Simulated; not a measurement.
# RbScS2, a composed functional: a self-consistent calculation at fixed positions

Program: an electronic-structure code (development build), plane waves with its own PAW datasets. The cell is a known structure type with other elements put in, then strained and with its atoms displaced. It was generated, and needn't be a real material.

## Input

Lengths are in Å, energies in eV and positions fractional. Keys for the starting density, mixing and convergence are left out.

```yaml
crystal:
  lattice:
    - [1.999813, 3.341709, -0.086466]
    - [-2.075793, 3.385577, -0.074307]
    - [0.003539, -2.408755, 7.435544]
  atoms:
    - { symbol: Rb, position: [0.004585, 0.014413, 0.993827] }
    - { symbol: Sc, position: [0.49406, 0.503142, 0.50957] }
    - { symbol: S, position: [0.254444, 0.253039, 0.731058] }
    - { symbol: S, position: [0.764586, 0.760373, 0.280093] }
kpoints:
  mp_grid: { grid: [5, 5, 3], shift: [0.0, 0.0, 0.5] }
magnetization:
  spin_polarized: false
scf:
  occupations: { method: fermi_dirac }
  lower_state_search: "off"
hamiltonian:
  pseudopotentials: { kind: paw }
  xc: { exchange: r2scan, correlation: pbe }
basis:
  ecutwfc: 500
```

## Result

- Free energy: -7237.0773 eV per cell, -1809.2693 eV per atom (its zero depends on the PAW datasets)
- Energy extrapolated to zero smearing: -7237.0773 eV per cell
- Valence electrons: 32
- k-points at the start of the run: 38
- Spin: not polarised

Electrons near each atom are the smooth valence density's integral over a sphere (radii in Å: Rb 1.40, Sc 1.40, S 1.32). The spheres may overlap, only waves up to 11 Å⁻¹ are summed, and the values aren't ionic charges.

| Atom | Electrons |
|---|---|
| Rb 1 | 7.56 |
| Sc 2 | 9.10 |
| S 3 | 5.36 |
| S 4 | 5.31 |

Long-wave Fourier components of the smooth valence density, as its integral over the cell times exp(-iG·r), in electrons:

| h k l | d, Å | Re | Im |
|---|---|---|---|
| 0 0 1 | 7.376 | -3.60 | 0.91 |
| 0 0 2 | 3.688 | 5.42 | 0.03 |
| 0 1 0 | 3.466 | -1.78 | -0.33 |
| 1 0 0 | 3.394 | -1.69 | -0.42 |
| 0 1 -1 | 3.372 | 5.09 | -0.30 |
| 1 1 -1 | 3.345 | -1.31 | -1.31 |
| 1 0 -1 | 3.322 | 5.08 | 0.49 |
| 1 1 0 | 3.175 | 5.10 | 0.19 |
| 0 1 1 | 2.945 | 15.2 | -1.10 |
| 1 1 -2 | 2.933 | 15.0 | -0.12 |
| 1 0 1 | 2.889 | 14.8 | -0.57 |
| 0 1 -2 | 2.780 | -0.70 | -1.16 |
| 1 0 -2 | 2.761 | -0.70 | -1.29 |
| 1 1 1 | 2.618 | -1.22 | -0.19 |

This state isn't known to be the ground state.
